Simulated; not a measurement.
# GdPd3B, a composed functional: a self-consistent calculation at fixed positions

Program: an electronic-structure code (development build), plane waves with its own PAW datasets. The cell is a slab in vacuum. It was generated, and needn't be a real material.

## Input

Lengths are in Å, energies in eV and positions fractional. Keys for the starting density, mixing and convergence are left out.

```yaml
crystal:
  lattice:
    - [4.063275, 0.0, 0.0]
    - [-0.123992, -9.300688, 0.0]
    - [0.0, 0.0, 13.566609]
  atoms:
    - { symbol: Gd, position: [0.016277, 0.102685, 0.037938] }
    - { symbol: Pd, position: [0.47699, 0.592066, 0.035436] }
    - { symbol: Pd, position: [0.988665, 0.800794, 0.098043] }
    - { symbol: Pd, position: [0.50455, 0.306886, 0.112968] }
    - { symbol: B, position: [0.505567, 0.794403, 0.107495] }
kpoints:
  mp_grid: { grid: [5, 2, 1], shift: [0.5, 0.0, 0.0] }
magnetization:
  spin_polarized: false
scf:
  occupations: { method: fermi_dirac, width: 0.0563 }
  lower_state_search: standard
hamiltonian:
  pseudopotentials: { kind: paw }
  xc: { exchange: r2scan, correlation: pbesol }
basis:
  ecutwfc: 500
```

## Result

- Free energy: -30483.3573 eV per cell, -6096.6715 eV per atom (its zero depends on the PAW datasets)
- Energy extrapolated to zero smearing: -30483.3238 eV per cell
- Valence electrons: 75
- k-points at the start of the run: 6
- Spin: not polarised

Electrons near each atom are the smooth valence density's integral over a sphere (radii in Å: Gd 1.40, Pd 1.40, B 1.15). The spheres may overlap, only waves up to 11 Å⁻¹ are summed, and the values aren't ionic charges.

| Atom | Electrons |
|---|---|
| Gd 1 | 15.79 |
| Pd 2 | 17.10 |
| Pd 3 | 17.46 |
| Pd 4 | 17.11 |
| B 5 | 2.73 |

Long-wave Fourier components of the smooth valence density, as its integral over the cell times exp(-iG·r), in electrons:

| h k l | d, Å | Re | Im |
|---|---|---|---|
| 0 0 1 | 13.567 | 64.0 | -31.6 |
| 0 1 0 | 9.301 | -1.05 | 2.33 |
| 0 1 1 | 7.671 | -0.62 | 2.89 |
| 0 1 -1 | 7.671 | -1.10 | 2.31 |
| 0 0 2 | 6.783 | 37.4 | -48.7 |
| 0 1 2 | 5.481 | 0.71 | 3.26 |
| 0 1 -2 | 5.481 | -1.62 | 2.72 |
| 0 2 0 | 4.650 | -15.4 | -6.96 |
| 0 0 3 | 4.522 | 9.32 | -46.9 |
| 0 2 1 | 4.399 | -4.26 | 2.49 |
| 0 2 -1 | 4.399 | -16.0 | -23.0 |
| 0 1 3 | 4.067 | 2.51 | 2.47 |
| 0 1 -3 | 4.067 | -2.89 | 2.75 |
| 1 0 0 | 4.063 | -3.05 | -1.83 |

This state isn't known to be the ground state.
